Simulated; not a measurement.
# Ba2ZnC2, r2SCAN: a self-consistent calculation at fixed positions

Program: an electronic-structure code (development build), plane waves with its own PAW datasets. The cell is a known structure type with other elements put in, at an estimated volume. It was generated, and needn't be a real material.

## Input

Lengths are in Å, energies in eV and positions fractional. Keys for the starting density, mixing and convergence are left out.

```yaml
crystal:
  lattice:
    - [0.0, 4.100071, 0.0]
    - [4.100071, 0.0, 0.0]
    - [2.050035, 2.050035, -6.44586]
  atoms:
    - { symbol: Ba, position: [0.3443, 0.3443, 0.3114] }
    - { symbol: Ba, position: [0.6557, 0.6557, 0.6886] }
    - { symbol: Zn, position: [0.0, 0.0, 0.0] }
    - { symbol: C, position: [0.1411, 0.1411, 0.7178] }
    - { symbol: C, position: [0.8589, 0.8589, 0.2822] }
kpoints:
  mp_grid: { grid: [5, 5, 3], shift: [0.0, 0.0, 0.0] }
magnetization:
  spin_polarized: false
scf:
  occupations: { method: fermi_dirac }
  lower_state_search: "off"
hamiltonian:
  pseudopotentials: { kind: paw }
  xc: r2scan
basis:
  ecutwfc: 500
```

## Result

- Free energy: -15754.6400 eV per cell, -3150.9280 eV per atom (its zero depends on the PAW datasets)
- Energy extrapolated to zero smearing: -15754.5932 eV per cell
- Valence electrons: 40
- k-points at the start of the run: 24
- Spin: not polarised

Electrons near each atom are the smooth valence density's integral over a sphere (radii in Å: Ba 1.40, Zn 1.40, C 1.06). The spheres may overlap, only waves up to 11 Å⁻¹ are summed, and the values aren't ionic charges.

| Atom | Electrons |
|---|---|
| Ba 1 | 7.46 |
| Ba 2 | 7.46 |
| Zn 3 | 12.09 |
| C 4 | 3.64 |
| C 5 | 3.64 |

Long-wave Fourier components of the smooth valence density, as its integral over the cell times exp(-iG·r), in electrons:

| h k l | d, Å | Re | Im |
|---|---|---|---|
| 0 0 1 | 6.446 | 3.67 | 0.00 |
| 0 1 0 | 3.907 | 7.79 | 0.00 |
| 1 0 0 | 3.907 | 7.79 | 0.00 |
| 0 1 1 | 3.907 | 7.79 | 0.00 |
| 1 0 1 | 3.907 | 7.79 | 0.00 |
| 0 0 2 | 3.223 | -1.83 | 0.00 |
| 0 1 -1 | 2.966 | 10.7 | 0.00 |
| 1 0 -1 | 2.966 | 10.7 | 0.00 |
| 0 1 2 | 2.966 | 10.7 | 0.00 |
| 1 0 2 | 2.966 | 10.7 | 0.00 |
| 1 1 1 | 2.899 | 19.4 | 0.00 |
| 1 -1 0 | 2.899 | 19.4 | 0.00 |
| 1 1 0 | 2.644 | 4.87 | 0.00 |
| 1 1 2 | 2.644 | 4.87 | 0.00 |

This state isn't known to be the ground state.
